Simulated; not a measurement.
# O6Ba2B2Rb, r2SCAN: a self-consistent calculation at fixed positions

Program: an electronic-structure code (development build), plane waves with its own PAW datasets. The cell is a slab in vacuum. It was generated, and needn't be a real material.

## Input

Lengths are in Å, energies in eV and positions fractional. Keys for the starting density, mixing and convergence are left out.

```yaml
crystal:
  lattice:
    - [6.632898, 0.0, 0.0]
    - [-2.417184, -5.214313, 0.0]
    - [0.0, 0.0, 15.608272]
  atoms:
    - { symbol: O, position: [0.058457, 0.026906, 0.281492] }
    - { symbol: O, position: [0.280456, 0.490884, 0.109734] }
    - { symbol: Ba, position: [0.523658, 0.419479, 0.259991] }
    - { symbol: Ba, position: [0.790177, 0.085297, 0.128087] }
    - { symbol: O, position: [0.977834, 0.419117, 0.287525] }
    - { symbol: O, position: [0.496838, 0.886559, 0.27162] }
    - { symbol: O, position: [0.35854, 0.103805, 0.099132] }
    - { symbol: O, position: [0.803593, 0.616907, 0.121398] }
    - { symbol: B, position: [0.774255, 0.599192, 0.020624] }
    - { symbol: B, position: [0.296072, 0.294353, 0.057109] }
    - { symbol: Rb, position: [0.176132, 0.754348, 0.195494] }
kpoints:
  mp_grid: { grid: [3, 4, 1], shift: [0.5, 0.0, 0.0] }
magnetization:
  spin_polarized: false
scf:
  occupations: { method: fermi_dirac }
  lower_state_search: "off"
hamiltonian:
  pseudopotentials: { kind: paw }
  xc: r2scan
basis:
  ecutwfc: 500
```

## Result

- Free energy: -18923.3517 eV per cell, -1720.3047 eV per atom (its zero depends on the PAW datasets)
- Energy extrapolated to zero smearing: -18923.2251 eV per cell
- Valence electrons: 71
- k-points at the start of the run: 7
- Spin: not polarised

Electrons near each atom are the smooth valence density's integral over a sphere (radii in Å: O 0.95, Ba 1.40, B 1.15, Rb 1.40). The spheres may overlap, only waves up to 11 Å⁻¹ are summed, and the values aren't ionic charges.

| Atom | Electrons |
|---|---|
| O 1 | 5.29 |
| O 2 | 5.71 |
| Ba 3 | 7.29 |
| Ba 4 | 7.30 |
| O 5 | 5.31 |
| O 6 | 5.44 |
| O 7 | 5.67 |
| O 8 | 5.65 |
| B 9 | 2.44 |
| B 10 | 3.53 |
| Rb 11 | 7.75 |

Long-wave Fourier components of the smooth valence density, as its integral over the cell times exp(-iG·r), in electrons:

| h k l | d, Å | Re | Im |
|---|---|---|---|
| 0 0 1 | 15.608 | 24.7 | -54.8 |
| 0 0 2 | 7.804 | -23.2 | -24.8 |
| 1 0 0 | 6.018 | 0.12 | -4.29 |
| 1 0 1 | 5.615 | -6.00 | -1.76 |
| 1 0 -1 | 5.615 | 2.61 | -0.24 |
| 0 1 0 | 5.214 | -2.56 | -0.27 |
| 0 0 3 | 5.203 | -5.52 | 2.57 |
| 1 -1 0 | 5.158 | -0.39 | -3.65 |
| 0 1 1 | 4.946 | -1.65 | 0.37 |
| 0 1 -1 | 4.946 | -3.11 | -0.91 |
| 1 -1 1 | 4.897 | 1.11 | -0.78 |
| 1 -1 -1 | 4.897 | 3.95 | -6.13 |
| 1 0 2 | 4.766 | -4.16 | 4.64 |
| 1 0 -2 | 4.766 | 0.54 | 1.15 |

This state isn't known to be the ground state.
